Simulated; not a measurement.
# Au12Cd4, a composed functional: a self-consistent calculation at fixed positions

Program: an electronic-structure code (development build), plane waves with its own PAW datasets. The cell is a known structure type with other elements put in, at an estimated volume, with no exact symmetry. It was generated, and needn't be a real material.

## Input

Lengths are in Å, energies in eV and positions fractional. Keys for the starting density, mixing and convergence are left out.

```yaml
crystal:
  lattice:
    - [0.00325236, 5.98101192, 0.00585624]
    - [8.94128148, -2.98565795, 0.00062745]
    - [-0.00238873, -0.00586525, -5.99275543]
  atoms:
    - { symbol: Au, position: [0.509643, 0.502604, 0.756505] }
    - { symbol: Au, position: [0.992071, 0.49811, 0.240519] }
    - { symbol: Au, position: [0.490083, 0.494436, 0.249891] }
    - { symbol: Au, position: [0.991877, 0.488598, 0.768161] }
    - { symbol: Cd, position: [0.348895, 0.719825, 0.007492] }
    - { symbol: Cd, position: [0.156018, 0.279523, 0.503375] }
    - { symbol: Cd, position: [0.626954, 0.268357, 0.98472] }
    - { symbol: Cd, position: [0.867975, 0.725874, 0.497135] }
    - { symbol: Au, position: [0.166024, 0.333378, 0.995766] }
    - { symbol: Au, position: [0.316811, 0.668662, 0.515835] }
    - { symbol: Au, position: [0.841134, 0.668455, 0.9963] }
    - { symbol: Au, position: [0.66015, 0.324262, 0.497304] }
    - { symbol: Au, position: [0.185748, 0.998203, 0.690398] }
    - { symbol: Au, position: [0.288766, 0.999886, 0.191243] }
    - { symbol: Au, position: [0.819463, 0.004723, 0.308601] }
    - { symbol: Au, position: [0.693609, 0.002765, 0.81964] }
kpoints:
  mp_grid: { grid: [3, 2, 3], shift: [0.5, 0.0, 0.5] }
magnetization:
  spin_polarized: false
scf:
  occupations: { method: fermi_dirac }
  lower_state_search: "off"
hamiltonian:
  pseudopotentials: { kind: paw }
  xc:
    exchange: { pbe: { weight: 1.0, kappa: 1.078, mu: 0.2436 } }
    correlation: { pbe: { weight: 1.0, beta: 0.0309 } }
basis:
  ecutwfc: 420
```

## Result

- Free energy: -191905.7793 eV per cell, -11994.1112 eV per atom (its zero depends on the PAW datasets)
- Energy extrapolated to zero smearing: -191905.6923 eV per cell
- Valence electrons: 308
- k-points at the start of the run: 10
- Spin: not polarised

Electrons near each atom are the smooth valence density's integral over a sphere (radii in Å: Au 1.40, Cd 1.40). The spheres may overlap, only waves up to 11 Å⁻¹ are summed, and the values aren't ionic charges.

| Atom | Electrons |
|---|---|
| Au 1 | 18.14 |
| Au 2 | 18.15 |
| Au 3 | 18.10 |
| Au 4 | 18.22 |
| Cd 5 | 18.72 |
| Cd 6 | 18.73 |
| Cd 7 | 18.74 |
| Cd 8 | 18.70 |
| Au 9 | 18.13 |
| Au 10 | 17.96 |
| Au 11 | 18.08 |
| Au 12 | 17.99 |
| Au 13 | 17.66 |
| Au 14 | 17.66 |
| Au 15 | 17.66 |
| Au 16 | 17.65 |

Long-wave Fourier components of the smooth valence density, as its integral over the cell times exp(-iG·r), in electrons:

| h k l | d, Å | Re | Im |
|---|---|---|---|
| 0 1 0 | 8.943 | -46.4 | -2.83 |
| 0 0 1 | 5.993 | 4.52 | 2.55 |
| 1 0 0 | 5.674 | 4.58 | -3.98 |
| 1 -1 0 | 5.670 | 0.78 | -4.74 |
| 0 1 -1 | 4.980 | -4.01 | 1.54 |
| 0 1 1 | 4.976 | -1.45 | -1.31 |
| 0 2 0 | 4.471 | 26.3 | 0.17 |
| 1 1 0 | 4.225 | 3.28 | 6.20 |
| 1 -2 0 | 4.220 | 1.53 | 1.22 |
| 1 0 -1 | 4.125 | -14.6 | 3.99 |
| 1 -1 -1 | 4.122 | -21.2 | 4.28 |
| 1 0 1 | 4.116 | -19.0 | -1.00 |
| 1 -1 1 | 4.115 | -22.0 | -0.59 |
| 0 2 -1 | 3.585 | 5.10 | 0.14 |

This state isn't known to be the ground state.
